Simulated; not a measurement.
# Ba3In2ClO5, a composed functional: a self-consistent calculation at fixed positions

Program: an electronic-structure code (development build), plane waves with its own PAW datasets. The cell is a crystal's, with a point defect. It was generated, and needn't be a real material.

## Input

Lengths are in Å, energies in eV and positions fractional. Keys for the starting density, mixing and convergence are left out.

```yaml
crystal:
  lattice:
    - [-0.003947, 4.215081, -0.00458]
    - [4.190028, -0.003947, -0.001283]
    - [2.096359, 2.117414, -10.842298]
  atoms:
    - { symbol: Ba, position: [0.505394, 0.496671, 0.999143] }
    - { symbol: In, position: [0.116593, 0.106604, 0.794987] }
    - { symbol: In, position: [0.90427, 0.908157, 0.204685] }
    - { symbol: Cl, position: [0.210581, 0.207568, 0.59925] }
    - { symbol: O, position: [0.798051, 0.803068, 0.393943] }
    - { symbol: Ba, position: [0.692741, 0.686337, 0.633012] }
    - { symbol: Ba, position: [0.319451, 0.310999, 0.365262] }
    - { symbol: O, position: [0.083436, 0.588192, 0.837619] }
    - { symbol: O, position: [0.587643, 0.102712, 0.829981] }
    - { symbol: O, position: [0.913929, 0.426689, 0.171715] }
    - { symbol: O, position: [0.412175, 0.914097, 0.16769] }
kpoints:
  mp_grid: { grid: [4, 5, 2], shift: [0.0, 0.0, 0.0] }
magnetization:
  spin_polarized: false
scf:
  occupations: { method: cold, width: 0.0124 }
  lower_state_search: "off"
hamiltonian:
  pseudopotentials: { kind: paw }
  xc: { exchange: { b88: 0.75, slater: 0.25 }, correlation: lyp }
total_charge: -2
basis:
  ecutwfc: 420
```

## Result

- Free energy: -32702.2475 eV per cell, -2972.9316 eV per atom (its zero depends on the PAW datasets)
- Energy extrapolated to zero smearing: -32702.2475 eV per cell
- Valence electrons: 95
- k-points at the start of the run: 22
- Spin: not polarised

Electrons near each atom are the smooth valence density's integral over a sphere (radii in Å: Ba 1.40, In 1.40, Cl 1.28, O 0.95). The spheres may overlap, only waves up to 11 Å⁻¹ are summed, and the values aren't ionic charges.

| Atom | Electrons |
|---|---|
| Ba 1 | 7.50 |
| In 2 | 12.16 |
| In 3 | 11.98 |
| Cl 4 | 6.72 |
| O 5 | 5.65 |
| Ba 6 | 7.61 |
| Ba 7 | 7.58 |
| O 8 | 5.69 |
| O 9 | 5.69 |
| O 10 | 5.70 |
| O 11 | 5.69 |

Long-wave Fourier components of the smooth valence density, as its integral over the cell times exp(-iG·r), in electrons:

| h k l | d, Å | Re | Im |
|---|---|---|---|
| 0 0 1 | 10.839 | 5.57 | 0.06 |
| 0 0 2 | 5.420 | -20.8 | 0.34 |
| 1 0 1 | 4.139 | 8.82 | -1.39 |
| 1 0 0 | 4.136 | 7.98 | -0.17 |
| 0 1 1 | 4.114 | 8.47 | -1.13 |
| 0 1 0 | 4.113 | 8.22 | -0.52 |
| 1 0 2 | 3.644 | -9.40 | 0.46 |
| 1 0 -1 | 3.638 | -9.51 | 0.15 |
| 0 1 2 | 3.626 | -9.35 | 0.61 |
| 0 1 -1 | 3.624 | -10.2 | 0.26 |
| 0 0 3 | 3.613 | -17.6 | 0.42 |
| 1 0 3 | 3.026 | -16.3 | 2.32 |
| 1 0 -2 | 3.019 | -16.2 | 0.27 |
| 0 1 3 | 3.014 | -16.1 | -0.17 |

This state isn't known to be the ground state.
